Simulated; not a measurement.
# Sc2Ni4, a composed functional: a self-consistent calculation at fixed positions

Program: an electronic-structure code (development build), plane waves with its own PAW datasets. The cell is a slab in vacuum. It was generated, and needn't be a real material.

## Input

Lengths are in Å, energies in eV and positions fractional. Keys for the starting density, mixing and convergence are left out.

```yaml
crystal:
  lattice:
    - [4.959392, 0.0, 0.0]
    - [2.479123, 4.294321, 0.0]
    - [0.0, 0.0, 20.31986853]
  atoms:
    - { symbol: Sc, position: [0.883435, 0.910292, 0.42824012], spin: 0.0 }
    - { symbol: Sc, position: [0.001293, 0.916714, 0.58169021], spin: 0.0 }
    - { symbol: Ni, position: [0.572937, 0.623674, 0.41830979], spin: 2.0 }
    - { symbol: Ni, position: [0.922939, 0.445559, 0.51024385], spin: 2.0 }
    - { symbol: Ni, position: [0.513285, 0.426865, 0.51193815], spin: 2.0 }
    - { symbol: Ni, position: [0.511898, 0.924586, 0.50453174], spin: 2.0 }
kpoints:
  mp_grid: { grid: [4, 4, 1], shift: [0.0, 0.0, 0.0] }
magnetization:
  spin_polarized: true
scf:
  occupations: { method: fermi_dirac }
hamiltonian:
  pseudopotentials: { kind: paw }
  xc: { exchange: { pbe: 0.53, rpbe: 0.47 }, correlation: lyp }
efield:
  axis: 3
  dipole_correction: true
  amplitude: 0.127
basis:
  ecutwfc: 420
```

## Result

- Free energy: -27645.3506 eV per cell, -4607.5584 eV per atom (its zero depends on the PAW datasets)
- Energy extrapolated to zero smearing: -27645.2065 eV per cell
- Valence electrons: 94
- k-points at the start of the run: 10
- Spin: collinear, with every site's spin moment under 0.01 μB

Electrons near each atom are the smooth valence density's integral over a sphere (radii in Å: Sc 1.40, Ni 1.38). The spheres may overlap, only waves up to 11 Å⁻¹ are summed, and the values aren't ionic charges.

| Atom | Electrons |
|---|---|
| Sc 1 | 9.51 |
| Sc 2 | 9.32 |
| Ni 3 | 17.67 |
| Ni 4 | 17.85 |
| Ni 5 | 17.90 |
| Ni 6 | 17.85 |

Long-wave Fourier components of the smooth valence density, as the integral over the cell of the density times exp(-iG·r), in electrons:

| h k l | d, Å | Re | Im |
|---|---|---|---|
| 0 0 1 | 20.320 | -88.3 | -5.24 |
| 0 0 2 | 10.160 | 73.1 | 8.41 |
| 0 0 3 | 6.773 | -53.2 | -8.16 |
| 0 0 4 | 5.080 | 33.9 | 4.22 |
| 1 0 0 | 4.295 | -17.4 | 21.9 |
| 1 1 0 | 4.295 | 3.61 | -14.9 |
| 0 1 0 | 4.294 | -12.3 | 14.1 |
| 1 0 1 | 4.202 | 22.1 | -13.0 |
| 1 0 -1 | 4.202 | 12.1 | -27.7 |
| 1 1 1 | 4.202 | -7.17 | 14.1 |
| 1 1 -1 | 4.202 | 3.48 | 14.3 |
| 0 1 1 | 4.202 | 18.2 | -7.46 |
| 0 1 -1 | 4.202 | 6.42 | -15.9 |
| 0 0 5 | 4.064 | -19.7 | 2.58 |

This state isn't known to be the ground state.
